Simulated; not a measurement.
# IrAs, PBE: a self-consistent calculation at fixed positions

Program: an electronic-structure code (development build), plane waves with its own PAW datasets. The cell is a known structure type with other elements put in, at an estimated volume. It was generated, and needn't be a real material.

## Input

Lengths are in Å, energies in eV and positions fractional. Keys for the starting density, mixing and convergence are left out.

```yaml
crystal:
  lattice:
    - [3.278889, 0.0, 0.0]
    - [0.0, 3.278889, 0.0]
    - [0.0, 0.0, 3.278889]
  atoms:
    - { symbol: Ir, position: [0.0, 0.0, 0.0] }
    - { symbol: As, position: [0.5, 0.5, 0.5] }
kpoints:
  mp_grid: { grid: [6, 6, 6], shift: [0.5, 0.5, 0.5] }
magnetization:
  spin_polarized: false
scf:
  occupations: { method: fermi_dirac, width: 0.0619 }
  lower_state_search: "off"
hamiltonian:
  pseudopotentials: { kind: paw }
  xc: pbe
basis:
  ecutwfc: 420
```

## Result

- Free energy: -16790.6261 eV per cell, -8395.3130 eV per atom (its zero depends on the PAW datasets)
- Energy extrapolated to zero smearing: -16790.6098 eV per cell
- Valence electrons: 32
- k-points at the start of the run: 10
- Spin: not polarised

Electrons near each atom are the smooth valence density's integral over a sphere (radii in Å: Ir 1.40, As 1.40). The spheres may overlap, only waves up to 11 Å⁻¹ are summed, and the values aren't ionic charges.

| Atom | Electrons |
|---|---|
| Ir 1 | 15.71 |
| As 2 | 13.85 |

Long-wave Fourier components of the smooth valence density, as its integral over the cell times exp(-iG·r), in electrons:

| h k l | d, Å | Re | Im |
|---|---|---|---|
| 0 0 1 | 3.279 | 0.25 | 0.00 |
| 0 1 0 | 3.279 | 0.25 | 0.00 |
| 1 0 0 | 3.279 | 0.25 | 0.00 |
| 0 1 1 | 2.318 | 15.4 | 0.00 |
| 0 1 -1 | 2.318 | 15.4 | 0.00 |
| 1 0 1 | 2.318 | 15.4 | 0.00 |
| 1 0 -1 | 2.318 | 15.4 | 0.00 |
| 1 1 0 | 2.318 | 15.4 | 0.00 |
| 1 -1 0 | 2.318 | 15.4 | 0.00 |
| 1 1 1 | 1.893 | -1.64 | 0.00 |
| 1 1 -1 | 1.893 | -1.64 | 0.00 |
| 1 -1 1 | 1.893 | -1.64 | 0.00 |
| 1 -1 -1 | 1.893 | -1.64 | 0.00 |
| 0 0 2 | 1.639 | 9.43 | 0.00 |

This state isn't known to be the ground state.
